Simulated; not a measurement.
# VSi17C18, r2SCAN: a self-consistent calculation at fixed positions

Program: an electronic-structure code (development build), plane waves with its own PAW datasets. The cell is a crystal's, with a point defect. It was generated, and needn't be a real material.

## Input

Lengths are in Å, energies in eV and positions fractional. Keys for the starting density, mixing and convergence are left out.

```yaml
crystal:
  lattice:
    - [9.31827269, 0.0, 0.0]
    - [-4.65913635, 8.06986087, 0.0]
    - [0.0, 0.0, 5.0163368]
  atoms:
    - { symbol: V, position: [0.111111111, 0.888888889, 0.0], spin: 3.0 }
    - { symbol: Si, position: [0.111111111, 0.222222222, 0.0] }
    - { symbol: Si, position: [0.111111111, 0.555555556, 0.0] }
    - { symbol: Si, position: [0.444444444, 0.888888889, 0.0] }
    - { symbol: Si, position: [0.444444444, 0.222222222, 0.0] }
    - { symbol: Si, position: [0.444444444, 0.555555556, 0.0] }
    - { symbol: Si, position: [0.777777778, 0.888888889, 0.0] }
    - { symbol: Si, position: [0.777777778, 0.222222222, 0.0] }
    - { symbol: Si, position: [0.777777778, 0.555555556, 0.0] }
    - { symbol: Si, position: [0.222222222, 0.777777778, 0.5] }
    - { symbol: Si, position: [0.222222222, 0.111111111, 0.5] }
    - { symbol: Si, position: [0.222222222, 0.444444444, 0.5] }
    - { symbol: Si, position: [0.555555556, 0.777777778, 0.5] }
    - { symbol: Si, position: [0.555555556, 0.111111111, 0.5] }
    - { symbol: Si, position: [0.555555556, 0.444444444, 0.5] }
    - { symbol: Si, position: [0.888888889, 0.777777778, 0.5] }
    - { symbol: Si, position: [0.888888889, 0.111111111, 0.5] }
    - { symbol: Si, position: [0.888888889, 0.444444444, 0.5] }
    - { symbol: C, position: [0.111111111, 0.888888889, 0.406088684] }
    - { symbol: C, position: [0.111111111, 0.222222222, 0.379] }
    - { symbol: C, position: [0.111111111, 0.555555556, 0.379] }
    - { symbol: C, position: [0.444444444, 0.888888889, 0.379] }
    - { symbol: C, position: [0.444444444, 0.222222222, 0.379] }
    - { symbol: C, position: [0.444444444, 0.555555556, 0.379] }
    - { symbol: C, position: [0.777777778, 0.888888889, 0.379] }
    - { symbol: C, position: [0.777777778, 0.222222222, 0.379] }
    - { symbol: C, position: [0.777777778, 0.555555556, 0.379] }
    - { symbol: C, position: [0.230197147, 0.769802853, 0.870315306] }
    - { symbol: C, position: [0.230197147, 0.127060962, 0.870315306] }
    - { symbol: C, position: [0.222222222, 0.444444444, 0.879] }
    - { symbol: C, position: [0.555555556, 0.777777778, 0.879] }
    - { symbol: C, position: [0.555555556, 0.111111111, 0.879] }
    - { symbol: C, position: [0.555555556, 0.444444444, 0.879] }
    - { symbol: C, position: [0.872939038, 0.769802853, 0.870315306] }
    - { symbol: C, position: [0.888888889, 0.111111111, 0.879] }
    - { symbol: C, position: [0.888888889, 0.444444444, 0.879] }
kpoints:
  mp_grid: { grid: [3, 3, 4], shift: [0.0, 0.0, 0.0] }
magnetization:
  spin_polarized: true
scf:
  occupations: { method: fermi_dirac }
hamiltonian:
  pseudopotentials: { kind: paw }
  xc: r2scan
basis:
  ecutwfc: 500
total_charge: -2
```

## Result

- Free energy: -18296.3973 eV per cell, -508.2333 eV per atom (its zero depends on the PAW datasets)
- Energy extrapolated to zero smearing: -18296.3346 eV per cell
- Valence electrons: 155
- k-points at the start of the run: 10
- Spin: collinear
- Total spin moment of the cell: about 2.6 μB

Electrons near each atom are the smooth valence density's integral over a sphere (radii in Å: V 1.40, Si 1.40, C 1.06). The spheres may overlap, only waves up to 11 Å⁻¹ are summed, and the values aren't ionic charges. The spin moments are the program's own, from other spheres that don't overlap.

| Atom | Electrons | Spin moment, μB |
|---|---|---|
| V 1 | 12.85 | 1.57 |
| Si 2 | 4.59 | 0.01 |
| Si 3 | 4.60 | 0.01 |
| Si 4 | 4.60 | 0.01 |
| Si 5 | 4.59 | 0.01 |
| Si 6 | 4.51 | 0.00 |
| Si 7 | 4.59 | 0.01 |
| Si 8 | 4.53 | 0.00 |
| Si 9 | 4.59 | 0.01 |
| Si 10 | 4.63 | 0.01 |
| Si 11 | 4.63 | 0.01 |
| Si 12 | 4.51 | 0.00 |
| Si 13 | 4.51 | 0.00 |
| Si 14 | 4.51 | 0.00 |
| Si 15 | 4.51 | 0.00 |
| Si 16 | 4.63 | 0.01 |
| Si 17 | 4.51 | 0.00 |
| Si 18 | 4.51 | 0.00 |
| C 19 | 4.31 | -0.01 |
| C 20 | 4.29 | 0.00 |
| C 21 | 4.29 | 0.00 |
| C 22 | 4.29 | 0.00 |
| C 23 | 4.29 | 0.00 |
| C 24 | 4.29 | 0.00 |
| C 25 | 4.29 | 0.00 |
| C 26 | 4.29 | 0.00 |
| C 27 | 4.29 | 0.00 |
| C 28 | 4.32 | -0.02 |
| C 29 | 4.32 | -0.02 |
| C 30 | 4.30 | 0.01 |
| C 31 | 4.30 | 0.01 |
| C 32 | 4.29 | 0.00 |
| C 33 | 4.30 | 0.01 |
| C 34 | 4.32 | -0.02 |
| C 35 | 4.29 | 0.00 |
| C 36 | 4.29 | 0.00 |

Long-wave Fourier components of the smooth valence density, as its integral over the cell times exp(-iG·r), in electrons:

| h k l | d, Å | Re | Im |
|---|---|---|---|
| 0 1 0 | 8.070 | 6.16 | 5.53 |
| 1 0 0 | 8.070 | 6.16 | -5.53 |
| 1 -1 0 | 8.070 | 1.71 | -8.10 |
| 0 0 1 | 5.016 | 7.87 | 1.03 |
| 1 -2 0 | 4.659 | -3.74 | -6.48 |
| 2 -1 0 | 4.659 | -3.74 | -6.48 |
| 1 1 0 | 4.659 | 7.48 | 0.00 |
| 0 1 1 | 4.260 | 5.14 | 4.84 |
| 0 1 -1 | 4.260 | 5.84 | 4.74 |
| 1 0 1 | 4.260 | 5.84 | -4.74 |
| 1 0 -1 | 4.260 | 5.14 | -4.84 |
| 1 -1 1 | 4.260 | 1.62 | -6.88 |
| 1 -1 -1 | 4.260 | 1.18 | -7.42 |
| 0 2 0 | 4.035 | 0.42 | 7.38 |

This state isn't known to be the ground state.
